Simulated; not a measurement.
# CaSn3, a composed functional: a self-consistent calculation at fixed positions

Program: an electronic-structure code (development build), plane waves with its own PAW datasets. The cell matches entry 5910066 of the Crystallography Open Database, at 0.997 times its volume per atom.

## Input

Lengths are in Å, energies in eV and positions fractional. Keys for the starting density, mixing and convergence are left out.

```yaml
crystal:
  lattice:
    - [4.726657, 0.0, 0.0]
    - [0.0, 4.726657, 0.0]
    - [0.0, 0.0, 4.726657]
  atoms:
    - { symbol: Ca, position: [0.0, 0.0, 0.0] }
    - { symbol: Sn, position: [0.0, 0.5, 0.5] }
    - { symbol: Sn, position: [0.5, 0.0, 0.5] }
    - { symbol: Sn, position: [0.5, 0.5, 0.0] }
kpoints:
  mp_grid: { grid: [4, 4, 4], shift: [0.0, 0.0, 0.0] }
magnetization:
  spin_polarized: false
scf:
  occupations: { method: fermi_dirac }
  lower_state_search: "off"
hamiltonian:
  pseudopotentials: { kind: paw }
  xc:
    exchange: { pbe: { weight: 1.0, kappa: 1.153, mu: 0.1202 } }
    correlation: pbe
basis:
  ecutwfc: 420
```

## Result

- Free energy: -19609.0572 eV per cell, -4902.2643 eV per atom (its zero depends on the PAW datasets)
- Energy extrapolated to zero smearing: -19609.0114 eV per cell
- Valence electrons: 52
- k-points at the start of the run: 10
- Spin: not polarised

Electrons near each atom are the smooth valence density's integral over a sphere (radii in Å: Ca 1.40, Sn 1.40). The spheres may overlap, only waves up to 11 Å⁻¹ are summed, and the values aren't ionic charges.

| Atom | Electrons |
|---|---|
| Ca 1 | 8.49 |
| Sn 2 | 12.17 |
| Sn 3 | 12.17 |
| Sn 4 | 12.17 |

Long-wave Fourier components of the smooth valence density, as its integral over the cell times exp(-iG·r), in electrons:

| h k l | d, Å | Re | Im |
|---|---|---|---|
| 0 0 1 | 4.727 | -3.39 | 0.00 |
| 0 1 0 | 4.727 | -3.39 | 0.00 |
| 1 0 0 | 4.727 | -3.39 | 0.00 |
| 0 1 1 | 3.342 | -2.82 | 0.00 |
| 0 1 -1 | 3.342 | -2.82 | 0.00 |
| 1 0 1 | 3.342 | -2.82 | 0.00 |
| 1 0 -1 | 3.342 | -2.82 | 0.00 |
| 1 1 0 | 3.342 | -2.82 | 0.00 |
| 1 -1 0 | 3.342 | -2.82 | 0.00 |
| 1 1 1 | 2.729 | 27.4 | 0.00 |
| 1 1 -1 | 2.729 | 27.4 | 0.00 |
| 1 -1 1 | 2.729 | 27.4 | 0.00 |
| 1 -1 -1 | 2.729 | 27.4 | 0.00 |
| 0 0 2 | 2.363 | 23.6 | 0.00 |

This state isn't known to be the ground state.
